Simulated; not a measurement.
# YRu2Si2, r2SCAN: a self-consistent calculation at fixed positions

Program: an electronic-structure code (development build), plane waves with its own PAW datasets. The cell is strained, with displaced atoms. It was generated, and needn't be a real material.

## Input

Lengths are in Å, energies in eV and positions fractional. Keys for the starting density, mixing and convergence are left out.

```yaml
crystal:
  lattice:
    - [-0.007257, 4.17312, -0.019648]
    - [4.222653, -0.007257, 0.013927]
    - [2.091718, 2.105477, -4.828029]
  atoms:
    - { symbol: "Y", position: [0.026629, 0.007923, 0.989491] }
    - { symbol: Ru, position: [0.775408, 0.255963, 0.478861] }
    - { symbol: Ru, position: [0.2643, 0.720571, 0.49053] }
    - { symbol: Si, position: [0.359246, 0.398187, 0.21035] }
    - { symbol: Si, position: [0.619706, 0.602065, 0.769011] }
kpoints:
  mp_grid: { grid: [5, 5, 4], shift: [0.5, 0.0, 0.5] }
magnetization:
  spin_polarized: false
scf:
  occupations: { method: gaussian, width: 0.0274 }
  lower_state_search: "off"
hamiltonian:
  pseudopotentials: { kind: paw }
  xc: r2scan
basis:
  ecutwfc: 500
```

## Result

- Free energy: -16922.7114 eV per cell, -3384.5423 eV per atom (its zero depends on the PAW datasets)
- Energy extrapolated to zero smearing: -16922.7102 eV per cell
- Valence electrons: 51
- k-points at the start of the run: 50
- Spin: not polarised

Electrons near each atom are the smooth valence density's integral over a sphere (radii in Å: Y 1.40, Ru 1.40, Si 1.40). The spheres may overlap, only waves up to 11 Å⁻¹ are summed, and the values aren't ionic charges.

| Atom | Electrons |
|---|---|
| Y 1 | 8.82 |
| Ru 2 | 15.30 |
| Ru 3 | 15.27 |
| Si 4 | 4.06 |
| Si 5 | 3.89 |

Long-wave Fourier components of the smooth valence density, as its integral over the cell times exp(-iG·r), in electrons:

| h k l | d, Å | Re | Im |
|---|---|---|---|
| 0 0 1 | 4.825 | -17.3 | -1.95 |
| 0 1 0 | 3.878 | 1.04 | -0.54 |
| 0 1 1 | 3.859 | 5.66 | 0.22 |
| 1 0 1 | 3.843 | 3.55 | -1.10 |
| 1 0 0 | 3.817 | 4.86 | -1.39 |
| 1 -1 0 | 2.973 | -11.6 | 3.38 |
| 1 1 1 | 2.963 | -11.8 | -1.35 |
| 0 1 -1 | 2.567 | 7.18 | -0.58 |
| 1 0 2 | 2.559 | 4.02 | -0.10 |
| 0 1 2 | 2.551 | 4.22 | 0.26 |
| 1 -1 1 | 2.544 | 20.7 | -1.83 |
| 1 0 -1 | 2.536 | 3.57 | -0.70 |
| 1 1 2 | 2.527 | 20.3 | 1.96 |
| 1 1 0 | 2.523 | 20.1 | -1.71 |

This state isn't known to be the ground state.
